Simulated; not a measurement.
# Pu2Si4, a composed functional: a self-consistent calculation at fixed positions

Program: an electronic-structure code (development build), plane waves with its own PAW datasets. The cell is a known structure type with other elements put in, at an estimated volume. It was generated, and needn't be a real material.

## Input

Lengths are in Å, energies in eV and positions fractional. Keys for the starting density, mixing and convergence are left out.

```yaml
crystal:
  lattice:
    - [0.0, 3.973846, 0.0]
    - [3.973846, 0.0, 0.0]
    - [1.986923, 1.986923, -6.878775]
  atoms:
    - { symbol: Pu, position: [0.0, 0.0, 0.0] }
    - { symbol: Pu, position: [0.75, 0.25, 0.5] }
    - { symbol: Si, position: [0.417, 0.417, 0.166] }
    - { symbol: Si, position: [0.167, 0.667, 0.666] }
    - { symbol: Si, position: [0.333, 0.833, 0.334] }
    - { symbol: Si, position: [0.583, 0.583, 0.834] }
kpoints:
  mp_grid: { grid: [5, 5, 3], shift: [0.5, 0.5, 0.0] }
magnetization:
  spin_polarized: false
scf:
  occupations: { method: gaussian, width: 0.2612 }
  lower_state_search: standard
hamiltonian:
  pseudopotentials: { kind: paw }
  xc: { exchange: r2scan, correlation: pbesol }
basis:
  ecutwfc: 500
```

## Result

- Free energy: -32753.5191 eV per cell, -5458.9198 eV per atom (its zero depends on the PAW datasets)
- Energy extrapolated to zero smearing: -32753.4338 eV per cell
- Valence electrons: 48
- k-points at the start of the run: 24
- Spin: not polarised

Electrons near each atom are the smooth valence density's integral over a sphere (radii in Å: Pu 1.40, Si 1.40). The spheres may overlap, only waves up to 11 Å⁻¹ are summed, and the values aren't ionic charges.

| Atom | Electrons |
|---|---|
| Pu 1 | 13.31 |
| Pu 2 | 13.31 |
| Si 3 | 3.85 |
| Si 4 | 3.85 |
| Si 5 | 3.85 |
| Si 6 | 3.85 |

Long-wave Fourier components of the smooth valence density, as the integral over the cell of the density times exp(-iG·r), in electrons:

| h k l | d, Å | Re | Im |
|---|---|---|---|
| 0 1 0 | 3.818 | 6.46 | -6.46 |
| 0 1 1 | 3.818 | 6.49 | 6.49 |
| 1 0 0 | 3.818 | 6.46 | 6.46 |
| 1 0 1 | 3.818 | 6.49 | -6.49 |
| 0 0 2 | 3.439 | 14.4 | 0.00 |
| 0 1 2 | 3.003 | 7.33 | -7.33 |
| 0 1 -1 | 3.003 | 7.34 | 7.34 |
| 1 0 2 | 3.003 | 7.33 | 7.33 |
| 1 0 -1 | 3.003 | 7.34 | -7.34 |
| 1 -1 0 | 2.810 | 0.00 | -0.06 |
| 1 1 0 | 2.601 | 13.2 | 0.00 |
| 1 1 2 | 2.601 | 13.2 | 0.00 |
| 1 -1 1 | 2.601 | 13.2 | 0.00 |
| 1 -1 -1 | 2.601 | 13.2 | 0.00 |

This state isn't known to be the ground state.
